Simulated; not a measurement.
# Cu2Na2Te2, PBE: a self-consistent calculation at fixed positions

Program: an electronic-structure code (development build), plane waves with its own PAW datasets. The cell is strained, with displaced atoms. It was generated, and needn't be a real material.

## Input

Lengths are in Å, energies in eV and positions fractional. Keys for the starting density, mixing and convergence are left out.

```yaml
crystal:
  lattice:
    - [4.543658, 0.11176, -0.068294]
    - [0.11176, 4.453571, 0.057083]
    - [-0.11086, 0.092663, 7.150933]
  atoms:
    - { symbol: Cu, position: [0.786534, 0.276426, 0.455148] }
    - { symbol: Cu, position: [0.22515, 0.772418, 0.50252] }
    - { symbol: Na, position: [0.291098, 0.272393, 0.163043] }
    - { symbol: Na, position: [0.769988, 0.725701, 0.821697] }
    - { symbol: Te, position: [0.269522, 0.218023, 0.697255] }
    - { symbol: Te, position: [0.744931, 0.72156, 0.286761] }
kpoints:
  mp_grid: { grid: [4, 4, 3], shift: [0.5, 0.0, 0.0] }
magnetization:
  spin_polarized: false
scf:
  occupations: { method: fermi_dirac }
  lower_state_search: "off"
hamiltonian:
  pseudopotentials: { kind: paw }
  xc: pbe
basis:
  ecutwfc: 420
```

## Result

- Free energy: -30185.4004 eV per cell, -5030.9001 eV per atom (its zero depends on the PAW datasets)
- Energy extrapolated to zero smearing: -30185.4001 eV per cell
- Valence electrons: 88
- k-points at the start of the run: 24
- Spin: not polarised

Electrons near each atom are the smooth valence density's integral over a sphere (radii in Å: Cu 1.40, Na 1.40, Te 1.40). The spheres may overlap, only waves up to 11 Å⁻¹ are summed, and the values aren't ionic charges.

| Atom | Electrons |
|---|---|
| Cu 1 | 18.57 |
| Cu 2 | 18.46 |
| Na 3 | 8.25 |
| Na 4 | 8.22 |
| Te 5 | 14.22 |
| Te 6 | 14.28 |

Long-wave Fourier components of the smooth valence density, as the integral over the cell of the density times exp(-iG·r), in electrons:

| h k l | d, Å | Re | Im |
|---|---|---|---|
| 0 0 1 | 7.146 | -35.4 | -4.73 |
| 1 0 0 | 4.538 | 3.50 | 0.04 |
| 0 1 0 | 4.448 | -2.34 | 0.09 |
| 1 0 -1 | 3.887 | -20.0 | 0.95 |
| 0 1 1 | 3.823 | 3.16 | 4.54 |
| 1 0 1 | 3.777 | 7.64 | 1.87 |
| 0 1 -1 | 3.732 | -4.87 | -4.93 |
| 0 0 2 | 3.573 | 2.85 | 5.29 |
| 1 1 0 | 3.260 | -4.08 | -6.06 |
| 1 -1 0 | 3.100 | 2.96 | -10.6 |
| 1 1 -1 | 2.969 | -27.9 | 11.3 |
| 1 1 1 | 2.962 | -28.7 | 2.94 |
| 1 -1 -1 | 2.886 | 26.0 | 0.15 |
| 1 0 -2 | 2.851 | 34.2 | -8.79 |

This state isn't known to be the ground state.
